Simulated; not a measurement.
# Ge2Ag2K, PBE: a self-consistent calculation at fixed positions

Program: an electronic-structure code (development build), plane waves with its own PAW datasets. The cell is a known structure type with other elements put in, at an estimated volume. It was generated, and needn't be a real material.

## Input

Lengths are in Å, energies in eV and positions fractional. Keys for the starting density, mixing and convergence are left out.

```yaml
crystal:
  lattice:
    - [0.0, 4.616127, 0.0]
    - [4.616127, 0.0, 0.0]
    - [2.308063, 2.308063, -5.387161]
  atoms:
    - { symbol: Ge, position: [0.38, 0.38, 0.24] }
    - { symbol: Ge, position: [0.62, 0.62, 0.76] }
    - { symbol: Ag, position: [0.75, 0.25, 0.5] }
    - { symbol: Ag, position: [0.25, 0.75, 0.5] }
    - { symbol: K, position: [0.0, 0.0, 0.0] }
kpoints:
  mp_grid: { grid: [4, 4, 4], shift: [0.0, 0.0, 0.5] }
magnetization:
  spin_polarized: false
scf:
  occupations: { method: cold, width: 0.0344 }
  lower_state_search: "off"
hamiltonian:
  pseudopotentials: { kind: paw }
  xc: pbe
basis:
  ecutwfc: 420
```

## Result

- Free energy: -25308.8298 eV per cell, -5061.7660 eV per atom (its zero depends on the PAW datasets)
- Energy extrapolated to zero smearing: -25308.8293 eV per cell
- Valence electrons: 75
- k-points at the start of the run: 11
- Spin: not polarised

Electrons near each atom are the smooth valence density's integral over a sphere (radii in Å: Ge 1.40, Ag 1.40, K 1.40). The spheres may overlap, only waves up to 11 Å⁻¹ are summed, and the values aren't ionic charges.

| Atom | Electrons |
|---|---|
| Ge 1 | 12.83 |
| Ge 2 | 12.83 |
| Ag 3 | 18.08 |
| Ag 4 | 18.08 |
| K 5 | 7.84 |

Long-wave Fourier components of the smooth valence density, as its integral over the cell times exp(-iG·r), in electrons:

| h k l | d, Å | Re | Im |
|---|---|---|---|
| 0 0 1 | 5.387 | -24.3 | 0.00 |
| 0 1 1 | 4.243 | -10.1 | 0.00 |
| 1 0 1 | 4.243 | -10.1 | 0.00 |
| 0 1 0 | 4.243 | -10.1 | 0.00 |
| 1 0 0 | 4.243 | -10.1 | 0.00 |
| 1 -1 0 | 3.264 | -1.15 | 0.00 |
| 1 1 1 | 3.264 | -1.15 | 0.00 |
| 0 1 2 | 2.835 | 16.6 | 0.00 |
| 0 1 -1 | 2.835 | 16.6 | 0.00 |
| 1 0 2 | 2.835 | 16.6 | 0.00 |
| 1 0 -1 | 2.835 | 16.6 | 0.00 |
| 1 1 0 | 2.792 | 29.7 | 0.00 |
| 1 1 2 | 2.792 | 29.7 | 0.00 |
| 1 -1 1 | 2.792 | 29.7 | 0.00 |

This state isn't known to be the ground state.
